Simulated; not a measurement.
# TaSe2Pb, PBE: a self-consistent calculation at fixed positions

Program: an electronic-structure code (development build), plane waves with its own PAW datasets. The cell matches entry 1537921 of the Crystallography Open Database, at 1.020 times its volume per atom.

## Input

Lengths are in Å, energies in eV and positions fractional. Keys for the starting density, mixing and convergence are left out.

```yaml
crystal:
  lattice:
    - [3.462643, 0.0, 0.0]
    - [-1.731321, 2.998739, 0.0]
    - [0.0, 0.0, 9.411543]
  atoms:
    - { symbol: Ta, position: [0.3333, 0.6667, 0.5] }
    - { symbol: Se, position: [0.0, 0.0, 0.31] }
    - { symbol: Se, position: [0.0, 0.0, 0.69] }
    - { symbol: Pb, position: [0.0, 0.0, 0.0] }
kpoints:
  mp_grid: { grid: [6, 6, 2], shift: [0.0, 0.0, 0.0] }
magnetization:
  spin_polarized: false
scf:
  occupations: { method: fermi_dirac }
  lower_state_search: "off"
hamiltonian:
  pseudopotentials: { kind: paw }
  xc: pbe
basis:
  ecutwfc: 420
```

## Result

- Free energy: -32779.2957 eV per cell, -8194.8239 eV per atom (its zero depends on the PAW datasets)
- Energy extrapolated to zero smearing: -32779.2674 eV per cell
- Valence electrons: 59
- k-points at the start of the run: 26
- Spin: not polarised

Electrons near each atom are the smooth valence density's integral over a sphere (radii in Å: Ta 1.40, Se 1.40, Pb 1.40). The spheres may overlap, only waves up to 11 Å⁻¹ are summed, and the values aren't ionic charges.

| Atom | Electrons |
|---|---|
| Ta 1 | 11.05 |
| Se 2 | 15.13 |
| Se 3 | 15.13 |
| Pb 4 | 11.92 |

Long-wave Fourier components of the smooth valence density, as its integral over the cell times exp(-iG·r), in electrons:

| h k l | d, Å | Re | Im |
|---|---|---|---|
| 0 0 1 | 9.412 | -10.3 | 0.00 |
| 0 0 2 | 4.706 | 0.39 | 0.00 |
| 0 0 3 | 3.137 | 21.4 | 0.00 |
| 0 1 0 | 2.999 | 25.9 | 5.62 |
| 1 0 0 | 2.999 | 25.9 | -5.62 |
| 1 -1 0 | 2.999 | 25.9 | 5.62 |
| 0 1 1 | 2.857 | 2.36 | -5.28 |
| 0 1 -1 | 2.857 | 2.36 | -5.28 |
| 1 0 1 | 2.857 | 2.36 | 5.28 |
| 1 0 -1 | 2.857 | 2.36 | 5.28 |
| 1 -1 1 | 2.857 | 2.37 | -5.28 |
| 1 -1 -1 | 2.857 | 2.37 | -5.28 |
| 0 1 2 | 2.529 | -10.5 | 4.44 |
| 0 1 -2 | 2.529 | -10.5 | 4.44 |

This state isn't known to be the ground state.
